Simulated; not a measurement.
# Mn2Ge2O2, PBEsol: a self-consistent calculation at fixed positions

Program: an electronic-structure code (development build), plane waves with its own PAW datasets. The cell is a known structure type with other elements put in, at an estimated volume. It was generated, and needn't be a real material.

## Input

Lengths are in Å, energies in eV and positions fractional. Keys for the starting density, mixing and convergence are left out.

```yaml
crystal:
  lattice:
    - [3.54176172, 0.0, 0.0]
    - [0.0, 7.41802294, 0.0]
    - [0.0, 0.0, 3.09388856]
  atoms:
    - { symbol: Mn, position: [0.25, 0.11568, 0.75], spin: 4.5, spin_axis: [0.44721, 0.0, 0.89443] }
    - { symbol: Mn, position: [0.75, 0.88432, 0.25], spin: 4.5, spin_axis: [0.44721, 0.0, -0.89443] }
    - { symbol: Ge, position: [0.25, 0.33003, 0.25] }
    - { symbol: Ge, position: [0.75, 0.66997, 0.75] }
    - { symbol: O, position: [0.25, 0.95168, 0.25] }
    - { symbol: O, position: [0.75, 0.04832, 0.75] }
kpoints:
  mp_grid: { grid: [5, 3, 6], shift: [0.5, 0.5, 0.5] }
magnetization:
  noncollinear: true
  spin_orbit: false
scf:
  occupations: { method: fermi_dirac }
hamiltonian:
  pseudopotentials: { kind: paw }
  xc: pbesol
basis:
  ecutwfc: 420
```

## Result

- Free energy: -17362.9078 eV per cell, -2893.8180 eV per atom (its zero depends on the PAW datasets)
- Energy extrapolated to zero smearing: -17362.8307 eV per cell
- Valence electrons: 70
- k-points at the start of the run: 18
- Spin: spinor wavefunctions
- Total spin moment of the cell: about (0.0, 0.0, 0.0) μB

Electrons near each atom are the smooth valence density's integral over a sphere (radii in Å: Mn 1.40, Ge 1.40, O 0.95). The spheres may overlap, only waves up to 11 Å⁻¹ are summed, and the values aren't ionic charges. The spin moments are the program's own, under a smooth weight round each atom that overlaps its neighbours', so an atom can show some of a neighbour's spin and they needn't add up to the total.

| Atom | Electrons | Spin moment (x, y, z), μB |
|---|---|---|
| Mn 1 | 15.99 | 0.00, 0.00, 2.15 |
| Mn 2 | 15.99 | 0.00, 0.00, -2.15 |
| Ge 3 | 13.00 | 0.00, 0.00, 0.03 |
| Ge 4 | 13.00 | 0.00, 0.00, -0.03 |
| O 5 | 5.83 | 0.00, 0.00, -0.09 |
| O 6 | 5.83 | 0.00, 0.00, 0.09 |

Long-wave Fourier components of the smooth valence density, as its integral over the cell times exp(-iG·r), in electrons:

| h k l | d, Å | Re | Im |
|---|---|---|---|
| 0 1 0 | 7.418 | 19.2 | 0.00 |
| 0 2 0 | 3.709 | -0.97 | 0.00 |
| 1 1 0 | 3.196 | -29.2 | 0.00 |
| 1 -1 0 | 3.196 | 29.2 | 0.00 |
| 0 1 1 | 2.856 | -0.34 | 0.00 |
| 0 1 -1 | 2.856 | 0.34 | 0.00 |
| 1 2 0 | 2.562 | 0.65 | 0.00 |
| 1 -2 0 | 2.562 | -0.65 | 0.00 |
| 0 3 0 | 2.473 | 11.1 | 0.00 |
| 0 2 1 | 2.376 | 35.4 | 0.00 |
| 0 2 -1 | 2.376 | -35.4 | 0.00 |
| 1 0 1 | 2.330 | -6.26 | 0.00 |
| 1 0 -1 | 2.330 | 6.26 | 0.00 |
| 1 1 1 | 2.223 | 13.4 | 0.00 |

This state isn't known to be the ground state.
